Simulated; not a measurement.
# SnCoS4Cu2, PBE: a self-consistent calculation at fixed positions

Program: an electronic-structure code (development build), plane waves with its own PAW datasets. The cell matches entry 1533607 of the Crystallography Open Database, at 0.970 times its volume per atom.

## Input

Lengths are in Å, energies in eV and positions fractional. Keys for the starting density, mixing and convergence are left out.

```yaml
crystal:
  lattice:
    - [-2.67025868, 2.67025868, 5.33942859]
    - [2.67025868, -2.67025868, 5.33942859]
    - [2.67025868, 2.67025868, -5.33942859]
  atoms:
    - { symbol: Sn, position: [0.5, 0.5, 0.0] }
    - { symbol: Co, position: [0.0, 0.0, 0.0], spin: 3.0 }
    - { symbol: S, position: [0.3753, 0.3753, 0.4842] }
    - { symbol: S, position: [0.6247, 0.1089, 0.0] }
    - { symbol: S, position: [0.8911, 0.8911, 0.5158] }
    - { symbol: S, position: [0.1089, 0.6247, 0.0] }
    - { symbol: Cu, position: [0.75, 0.25, 0.5], spin: 1.0 }
    - { symbol: Cu, position: [0.25, 0.75, 0.5], spin: 1.0 }
kpoints:
  mp_grid: { grid: [4, 4, 5], shift: [0.5, 0.5, 0.0] }
magnetization:
  spin_polarized: true
scf:
  occupations: { method: fermi_dirac }
hamiltonian:
  pseudopotentials: { kind: paw }
  xc: pbe
basis:
  ecutwfc: 420
```

## Result

- Free energy: -28011.3539 eV per cell, -3501.4192 eV per atom (its zero depends on the PAW datasets)
- Energy extrapolated to zero smearing: -28011.3175 eV per cell
- Valence electrons: 93
- k-points at the start of the run: 26
- Spin: collinear
- Total spin moment of the cell: about 2.8 μB

Electrons near each atom are the smooth valence density's integral over a sphere (radii in Å: Sn 1.40, Co 1.39, S 1.32, Cu 1.40). The spheres may overlap, only waves up to 11 Å⁻¹ are summed, and the values aren't ionic charges. The spin moments are the program's own, from other spheres that don't overlap.

| Atom | Electrons | Spin moment, μB |
|---|---|---|
| Sn 1 | 12.43 | 0.01 |
| Co 2 | 16.58 | 2.06 |
| S 3 | 5.50 | 0.07 |
| S 4 | 5.50 | 0.07 |
| S 5 | 5.50 | 0.07 |
| S 6 | 5.50 | 0.07 |
| Cu 7 | 18.90 | 0.09 |
| Cu 8 | 18.90 | 0.09 |

Long-wave Fourier components of the smooth valence density, as its integral over the cell times exp(-iG·r), in electrons:

| h k l | d, Å | Re | Im |
|---|---|---|---|
| 1 1 -1 | 5.339 | -9.90 | 0.00 |
| 0 1 0 | 4.777 | 4.59 | 0.00 |
| 0 1 -1 | 4.777 | 4.60 | 0.00 |
| 1 0 0 | 4.777 | 4.59 | 0.00 |
| 1 0 -1 | 4.777 | 4.60 | 0.00 |
| 0 0 1 | 3.776 | -8.46 | 0.00 |
| 1 -1 0 | 3.776 | -8.46 | 0.00 |
| 0 2 -1 | 3.083 | 50.4 | -10.9 |
| 1 1 0 | 3.083 | 50.4 | 10.9 |
| 1 1 -2 | 3.083 | 50.4 | 10.9 |
| 2 0 -1 | 3.083 | 50.4 | -10.9 |
| 1 2 -2 | 2.962 | 4.08 | 0.00 |
| 1 2 -1 | 2.962 | 4.08 | 0.00 |
| 2 1 -2 | 2.962 | 4.08 | 0.00 |

This state isn't known to be the ground state.
